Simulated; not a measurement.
# I2Cs2O8H2, a composed functional: a self-consistent calculation at fixed positions

Program: an electronic-structure code (development build), plane waves with its own PAW datasets. The cell is a known structure type with other elements put in, then strained and with its atoms displaced. It was generated, and needn't be a real material.

## Input

Lengths are in Å, energies in eV and positions fractional. Keys for the starting density, mixing and convergence are left out.

```yaml
crystal:
  lattice:
    - [5.143812, -0.011107, 0.005367]
    - [2.585252, -6.192973, -0.001463]
    - [-0.004955, -0.004677, -6.979717]
  atoms:
    - { symbol: I, position: [0.761883, 0.398177, 0.624431] }
    - { symbol: I, position: [0.151772, 0.621758, 0.141961] }
    - { symbol: Cs, position: [0.484359, 0.990397, 0.89746] }
    - { symbol: Cs, position: [0.454918, 0.014225, 0.388353] }
    - { symbol: O, position: [0.710677, 0.109127, 0.648155] }
    - { symbol: O, position: [0.845653, 0.873796, 0.144866] }
    - { symbol: O, position: [0.038132, 0.324927, 0.425333] }
    - { symbol: O, position: [0.350917, 0.688899, 0.948] }
    - { symbol: O, position: [0.574222, 0.32277, 0.430777] }
    - { symbol: O, position: [0.892283, 0.677883, 0.921026] }
    - { symbol: O, position: [0.207875, 0.155076, 0.154344] }
    - { symbol: O, position: [0.380097, 0.836233, 0.647922] }
    - { symbol: H, position: [0.036001, 0.330974, 0.137508] }
    - { symbol: H, position: [0.359606, 0.69139, 0.635577] }
kpoints:
  mp_grid: { grid: [4, 3, 3], shift: [0.0, 0.0, 0.5] }
magnetization:
  spin_polarized: false
scf:
  occupations: { method: fermi_dirac }
  lower_state_search: "off"
hamiltonian:
  pseudopotentials: { kind: paw }
  xc: { exchange: { rpbe: 0.15, slater: 0.85 }, correlation: pbe }
basis:
  ecutwfc: 420
```

## Result

- Free energy: -30025.6972 eV per cell, -2144.6927 eV per atom (its zero depends on the PAW datasets)
- Energy extrapolated to zero smearing: -30025.5726 eV per cell
- Valence electrons: 102
- k-points at the start of the run: 19
- Spin: not polarised

Electrons near each atom are the smooth valence density's integral over a sphere (radii in Å: I 1.40, Cs 1.40, O 0.95, H 0.66). The spheres may overlap, only waves up to 11 Å⁻¹ are summed, and the values aren't ionic charges.

| Atom | Electrons |
|---|---|
| I 1 | 15.53 |
| I 2 | 15.78 |
| Cs 3 | 6.96 |
| Cs 4 | 7.01 |
| O 5 | 5.48 |
| O 6 | 5.69 |
| O 7 | 5.58 |
| O 8 | 5.61 |
| O 9 | 5.63 |
| O 10 | 5.53 |
| O 11 | 5.65 |
| O 12 | 5.73 |
| H 13 | 0.66 |
| H 14 | 0.92 |

Long-wave Fourier components of the smooth valence density, as its integral over the cell times exp(-iG·r), in electrons:

| h k l | d, Å | Re | Im |
|---|---|---|---|
| 0 0 1 | 6.980 | -0.90 | -1.88 |
| 0 1 0 | 6.187 | -4.35 | 2.10 |
| 1 1 0 | 4.757 | -1.86 | 0.07 |
| 1 0 0 | 4.742 | -1.49 | 0.49 |
| 0 1 1 | 4.633 | 3.12 | 27.8 |
| 0 1 -1 | 4.627 | 0.63 | 27.3 |
| 1 1 -1 | 3.933 | -24.7 | 7.63 |
| 1 1 1 | 3.929 | 7.14 | 26.2 |
| 1 0 -1 | 3.927 | 27.7 | -4.66 |
| 1 0 1 | 3.919 | -7.94 | -28.8 |
| 0 0 2 | 3.490 | 6.05 | -19.2 |
| 1 2 0 | 3.225 | -26.0 | 0.62 |
| 1 -1 0 | 3.211 | -25.6 | -3.66 |
| 0 2 0 | 3.094 | -5.28 | -0.06 |

This state isn't known to be the ground state.
